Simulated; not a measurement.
# H2Ir2Zr2, PBE: a self-consistent calculation at fixed positions

Program: an electronic-structure code (development build), plane waves with its own PAW datasets. The cell is a known structure type with other elements put in, at an estimated volume. It was generated, and needn't be a real material.

## Input

Lengths are in Å, energies in eV and positions fractional. Keys for the starting density, mixing and convergence are left out.

```yaml
crystal:
  lattice:
    - [3.483092, 0.0, 0.0]
    - [1.741546, -5.334292, 0.0]
    - [0.0, 0.0, -4.203089]
  atoms:
    - { symbol: H, position: [0.2152, 0.5696, 0.75] }
    - { symbol: H, position: [0.7848, 0.4304, 0.25] }
    - { symbol: Ir, position: [0.571, 0.858, 0.75] }
    - { symbol: Ir, position: [0.429, 0.142, 0.25] }
    - { symbol: Zr, position: [0.86, 0.28, 0.75] }
    - { symbol: Zr, position: [0.14, 0.72, 0.25] }
kpoints:
  mp_grid: { grid: [5, 4, 4], shift: [0.5, 0.5, 0.0] }
magnetization:
  spin_polarized: false
scf:
  occupations: { method: gaussian, width: 0.0183 }
  lower_state_search: "off"
hamiltonian:
  pseudopotentials: { kind: paw }
  xc: pbe
basis:
  ecutwfc: 420
```

## Result

- Free energy: -32272.9320 eV per cell, -5378.8220 eV per atom (its zero depends on the PAW datasets)
- Energy extrapolated to zero smearing: -32272.9320 eV per cell
- Valence electrons: 60
- k-points at the start of the run: 30
- Spin: not polarised

Electrons near each atom are the smooth valence density's integral over a sphere (radii in Å: H 0.66, Ir 1.40, Zr 1.40). The spheres may overlap, only waves up to 11 Å⁻¹ are summed, and the values aren't ionic charges.

| Atom | Electrons |
|---|---|
| H 1 | 0.63 |
| H 2 | 0.63 |
| Ir 3 | 16.20 |
| Ir 4 | 16.20 |
| Zr 5 | 10.11 |
| Zr 6 | 10.11 |

Long-wave Fourier components of the smooth valence density, as its integral over the cell times exp(-iG·r), in electrons:

| h k l | d, Å | Re | Im |
|---|---|---|---|
| 0 1 0 | 5.334 | 12.8 | 0.00 |
| 1 0 0 | 3.311 | -11.0 | 0.00 |
| 1 1 0 | 3.311 | -11.0 | 0.00 |
| 0 1 1 | 3.301 | -4.62 | 0.00 |
| 0 1 -1 | 3.301 | 4.62 | 0.00 |
| 0 2 0 | 2.667 | -12.4 | 0.00 |
| 1 0 1 | 2.601 | -13.7 | 0.00 |
| 1 0 -1 | 2.601 | 13.7 | 0.00 |
| 1 1 1 | 2.601 | 13.7 | 0.00 |
| 1 1 -1 | 2.601 | -13.7 | 0.00 |
| 1 2 0 | 2.488 | -12.4 | 0.00 |
| 1 -1 0 | 2.488 | -12.4 | 0.00 |
| 0 2 1 | 2.252 | -15.7 | 0.00 |
| 0 2 -1 | 2.252 | 15.7 | 0.00 |

This state isn't known to be the ground state.
